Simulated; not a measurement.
# Sc2Fe4, PBEsol with spin-orbit coupling: a self-consistent calculation at fixed positions

Program: an electronic-structure code (development build), plane waves with its own PAW datasets. The cell matches entry 1523284 of the Crystallography Open Database, at 1.044 times its volume per atom.

## Input

Lengths are in Å, energies in eV and positions fractional. Keys for the starting density, mixing and convergence are left out.

```yaml
crystal:
  lattice:
    - [0.0, 3.570837, 3.570837]
    - [3.570837, 0.0, 3.570837]
    - [3.570837, 3.570837, 0.0]
  atoms:
    - { symbol: Sc, position: [0.0, 0.0, 0.0] }
    - { symbol: Sc, position: [0.25, 0.25, 0.25] }
    - { symbol: Fe, position: [0.625, 0.625, 0.625], spin: 4, spin_axis: [0.0, 0.70711, 0.70711] }
    - { symbol: Fe, position: [0.125, 0.625, 0.625], spin: 4, spin_axis: [0.0, 0.70711, 0.70711] }
    - { symbol: Fe, position: [0.625, 0.625, 0.125], spin: 4, spin_axis: [0.0, 0.70711, 0.70711] }
    - { symbol: Fe, position: [0.625, 0.125, 0.625], spin: 4, spin_axis: [0.0, 0.70711, 0.70711] }
kpoints:
  mp_grid: { grid: [5, 5, 5], shift: [0.0, 0.0, 0.0] }
magnetization:
  noncollinear: true
  spin_orbit: true
scf:
  occupations: { method: methfessel_paxton, width: 0.0669 }
hamiltonian:
  pseudopotentials: { kind: paw_fr }
  xc: pbesol
basis:
  ecutwfc: 420
```

## Result

- Free energy: -22020.2371 eV per cell, -3670.0395 eV per atom (its zero depends on the PAW datasets)
- Energy extrapolated to zero smearing: -22020.2374 eV per cell
- Valence electrons: 86
- k-points at the start of the run: 27
- Spin: spinor wavefunctions
- Total spin moment of the cell: about (0.0, 4.3, 4.3) μB

Electrons near each atom are the smooth valence density's integral over a sphere (radii in Å: Sc 1.40, Fe 1.40). The spheres may overlap, only waves up to 11 Å⁻¹ are summed, and the values aren't ionic charges. The spin moments are the program's own, under a smooth weight round each atom that overlaps its neighbours', so an atom can show some of a neighbour's spin and they needn't add up to the total.

| Atom | Electrons | Spin moment (x, y, z), μB |
|---|---|---|
| Sc 1 | 9.59 | 0.00, -0.29, -0.29 |
| Sc 2 | 9.59 | 0.00, -0.29, -0.29 |
| Fe 3 | 15.77 | 0.00, 1.32, 1.32 |
| Fe 4 | 15.77 | 0.00, 1.32, 1.32 |
| Fe 5 | 15.77 | 0.00, 1.32, 1.32 |
| Fe 6 | 15.77 | 0.00, 1.32, 1.32 |

Long-wave Fourier components of the smooth valence density, as its integral over the cell times exp(-iG·r), in electrons:

| h k l | d, Å | Re | Im |
|---|---|---|---|
| 0 0 1 | 4.123 | -10.8 | 10.8 |
| 0 1 0 | 4.123 | -10.8 | 10.8 |
| 1 0 0 | 4.123 | -10.8 | 10.8 |
| 1 1 1 | 4.123 | -10.8 | -10.8 |
| 1 2 1 | 2.525 | 10.7 | 0.00 |
| 2 1 1 | 2.525 | 10.7 | 0.00 |
| 0 1 -1 | 2.525 | 10.7 | 0.00 |
| 1 0 -1 | 2.525 | 10.7 | 0.00 |
| 1 1 2 | 2.525 | 10.7 | 0.00 |
| 1 -1 0 | 2.525 | 10.7 | 0.00 |
| 0 1 2 | 2.153 | 17.1 | 17.1 |
| 0 2 1 | 2.153 | 17.1 | 17.1 |
| 1 0 2 | 2.153 | 17.1 | 17.1 |
| 1 1 -1 | 2.153 | 17.1 | -17.1 |

This state isn't known to be the ground state.
